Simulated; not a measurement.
# N2Fe, a composed functional: a self-consistent calculation at fixed positions

Program: an electronic-structure code (development build), plane waves with its own PAW datasets. The cell is a crystal's, with a point defect. It was generated, and needn't be a real material.

## Input

Lengths are in Å, energies in eV and positions fractional. Keys for the starting density, mixing and convergence are left out.

```yaml
crystal:
  lattice:
    - [1.31128, 2.367473, -0.076866]
    - [-1.388661, 2.412149, -0.049909]
    - [-0.043295, -0.117555, 4.525771]
  atoms:
    - { symbol: "N", position: [0.386921, 0.339431, 0.257897] }
    - { symbol: "N", position: [0.689694, 0.684544, 0.738341] }
    - { symbol: Fe, position: [0.99199, 0.002069, 0.476261] }
kpoints:
  mp_grid: { grid: [8, 7, 4], shift: [0.0, 0.0, 0.0] }
magnetization:
  spin_polarized: true
scf:
  occupations: { method: fermi_dirac }
hamiltonian:
  pseudopotentials: { kind: paw }
  xc: { exchange: pbe, correlation: pbe }
basis:
  ecutwfc: 420
```

## Result

- Free energy: -5244.9992 eV per cell, -1748.3331 eV per atom (its zero depends on the PAW datasets)
- Energy extrapolated to zero smearing: -5244.9551 eV per cell
- Valence electrons: 26
- k-points at the start of the run: 114
- Spin: collinear
- Total spin moment of the cell: about 1.0 μB

Electrons near each atom are the smooth valence density's integral over a sphere (radii in Å: N 1.02, Fe 1.40). The spheres may overlap, only waves up to 11 Å⁻¹ are summed, and the values aren't ionic charges. The spin moments are the program's own, from other spheres that don't overlap.

| Atom | Electrons | Spin moment, μB |
|---|---|---|
| N 1 | 4.86 | -0.03 |
| N 2 | 4.60 | -0.04 |
| Fe 3 | 17.44 | 0.91 |

Long-wave Fourier components of the smooth valence density, as its integral over the cell times exp(-iG·r), in electrons:

| h k l | d, Å | Re | Im |
|---|---|---|---|
| 0 0 1 | 4.520 | -13.7 | -1.99 |
| 1 1 0 | 2.386 | 7.52 | 1.16 |
| 0 1 0 | 2.383 | 7.30 | 0.06 |
| 1 0 0 | 2.316 | 6.68 | 1.21 |
| 0 0 2 | 2.260 | 4.15 | 2.68 |
| 1 1 -1 | 2.158 | -12.6 | 2.22 |
| 0 1 -1 | 2.115 | -4.70 | 1.09 |
| 0 1 1 | 2.101 | -12.3 | -0.92 |
| 1 0 -1 | 2.099 | -5.11 | -0.09 |
| 1 1 1 | 2.066 | -4.74 | -2.80 |
| 1 0 1 | 2.026 | -11.3 | -0.96 |
| 1 1 -2 | 1.686 | 8.14 | -2.38 |
| 1 0 -2 | 1.654 | 7.77 | -1.92 |
| 0 1 -2 | 1.647 | 7.26 | -2.10 |

This state isn't known to be the ground state.
